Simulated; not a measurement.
# Ni2HoSb2, a composed functional: a self-consistent calculation at fixed positions

Program: an electronic-structure code (development build), plane waves with its own PAW datasets. The cell is a known structure type with other elements put in, then strained and with its atoms displaced. It was generated, and needn't be a real material.

## Input

Lengths are in Å, energies in eV and positions fractional. Keys for the starting density, mixing and convergence are left out.

```yaml
crystal:
  lattice:
    - [0.01755, 4.458147, 0.026658]
    - [4.492865, 0.01755, 0.149555]
    - [2.074539, 2.205645, -5.343526]
  atoms:
    - { symbol: Ni, position: [0.781273, 0.193068, 0.524504] }
    - { symbol: Ni, position: [0.278223, 0.786372, 0.457038] }
    - { symbol: Ho, position: [0.01177, 0.942722, 0.023228] }
    - { symbol: Sb, position: [0.389855, 0.351852, 0.281822] }
    - { symbol: Sb, position: [0.629315, 0.629203, 0.747654] }
kpoints:
  mp_grid: { grid: [4, 4, 4], shift: [0.5, 0.5, 0.5] }
magnetization:
  spin_polarized: false
scf:
  occupations: { method: fermi_dirac }
  lower_state_search: "off"
hamiltonian:
  pseudopotentials: { kind: paw }
  xc: { exchange: { rpw86: 0.57, pbe: 0.43 }, correlation: vwn5 }
basis:
  ecutwfc: 420
```

## Result

- Free energy: -36351.2697 eV per cell, -7270.2539 eV per atom (its zero depends on the PAW datasets)
- Energy extrapolated to zero smearing: -36350.9675 eV per cell
- Valence electrons: 87
- k-points at the start of the run: 32
- Spin: not polarised

Electrons near each atom are the smooth valence density's integral over a sphere (radii in Å: Ni 1.38, Ho 1.40, Sb 1.40). The spheres may overlap, only waves up to 11 Å⁻¹ are summed, and the values aren't ionic charges.

| Atom | Electrons |
|---|---|
| Ni 1 | 17.66 |
| Ni 2 | 17.70 |
| Ho 3 | 18.89 |
| Sb 4 | 13.37 |
| Sb 5 | 13.28 |

Long-wave Fourier components of the smooth valence density, as its integral over the cell times exp(-iG·r), in electrons:

| h k l | d, Å | Re | Im |
|---|---|---|---|
| 0 0 1 | 5.422 | -17.1 | -4.22 |
| 0 1 0 | 4.246 | 9.90 | 5.54 |
| 1 0 0 | 4.140 | 0.27 | -0.27 |
| 1 0 1 | 4.106 | -4.13 | -0.64 |
| 0 1 1 | 4.051 | -1.95 | 3.61 |
| 1 1 1 | 3.173 | 4.49 | 2.05 |
| 1 -1 0 | 3.150 | 5.07 | -1.44 |
| 0 1 -1 | 2.911 | 12.8 | 8.62 |
| 1 0 -1 | 2.824 | 31.0 | 0.05 |
| 1 1 0 | 2.807 | 36.9 | 0.57 |
| 1 0 2 | 2.792 | 37.2 | -8.92 |
| 1 -1 1 | 2.771 | 29.6 | -10.7 |
| 0 1 2 | 2.728 | 22.2 | -1.38 |
| 0 0 2 | 2.711 | 19.8 | 2.07 |

This state isn't known to be the ground state.
